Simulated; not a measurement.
# YbSb2CuCdAu, r2SCAN +U: a self-consistent calculation at fixed positions

Program: an electronic-structure code (development build), plane waves with its own PAW datasets. The cell is a stack of two films. It was generated, and needn't be a real material.

## Input

Lengths are in Å, energies in eV and positions fractional. Keys for the starting density, mixing and convergence are left out.

```yaml
crystal:
  lattice:
    - [4.424307, 0.065996, -0.040312]
    - [2.269308, 3.897451, -0.008635]
    - [-0.068727, 0.02268, 7.620735]
  atoms:
    - { symbol: Yb, position: [0.440774, 0.017023, 0.256247], spin: 1.0 }
    - { symbol: Sb, position: [0.747073, 0.429727, 0.392766] }
    - { symbol: Cu, position: [0.004386, 0.752346, 0.11542], spin: 1.0 }
    - { symbol: Cd, position: [0.17246, 0.787163, 0.854665] }
    - { symbol: Sb, position: [0.533122, 0.087857, 0.644245] }
    - { symbol: Au, position: [0.960646, 0.376841, 0.744247] }
kpoints:
  mp_grid: { grid: [5, 5, 3], shift: [0.0, 0.5, 0.0] }
magnetization:
  spin_polarized: true
scf:
  occupations: { method: fermi_dirac }
hamiltonian:
  pseudopotentials: { kind: paw }
  xc: r2scan
  hubbard:
    projectors: all-electron-ortho-atomic
    sites:
      - { species: Cu, l: d, u_eff: 3.37 }
      - { species: Yb, l: f, u_eff: 3.16 }
basis:
  ecutwfc: 500
```

## Result

- Free energy: -54862.5692 eV per cell, -9143.7615 eV per atom (its zero depends on the PAW datasets)
- Energy extrapolated to zero smearing: -54862.5315 eV per cell
- Valence electrons: 112
- k-points at the start of the run: 38
- Spin: collinear, with every site's spin moment under 0.01 μB

Electrons near each atom are the smooth valence density's integral over a sphere (radii in Å: Yb 1.40, Sb 1.40, Cu 1.40, Cd 1.40, Au 1.40). The spheres may overlap, only waves up to 11 Å⁻¹ are summed, and the values aren't ionic charges.

| Atom | Electrons |
|---|---|
| Yb 1 | 22.46 |
| Sb 2 | 13.42 |
| Cu 3 | 18.80 |
| Cd 4 | 19.18 |
| Sb 5 | 13.42 |
| Au 6 | 18.30 |

Long-wave Fourier components of the smooth valence density, as its integral over the cell times exp(-iG·r), in electrons:

| h k l | d, Å | Re | Im |
|---|---|---|---|
| 0 0 1 | 7.620 | 4.44 | 0.03 |
| 1 1 0 | 3.888 | -12.7 | 0.80 |
| 0 1 0 | 3.863 | 11.8 | 9.26 |
| 0 0 2 | 3.810 | -34.6 | -0.22 |
| 1 0 0 | 3.790 | 8.95 | -4.67 |
| 1 1 -1 | 3.482 | 8.30 | 4.53 |
| 0 1 1 | 3.454 | 11.4 | 14.9 |
| 1 1 1 | 3.446 | 14.0 | 29.8 |
| 0 1 -1 | 3.437 | -4.08 | 39.3 |
| 1 0 -1 | 3.419 | 17.2 | -33.8 |
| 1 0 1 | 3.368 | 26.7 | -0.09 |
| 1 1 -2 | 2.739 | -3.30 | -8.58 |
| 0 1 2 | 2.721 | -10.9 | -1.55 |
| 1 0 -2 | 2.712 | 1.51 | 9.69 |

This state isn't known to be the ground state.
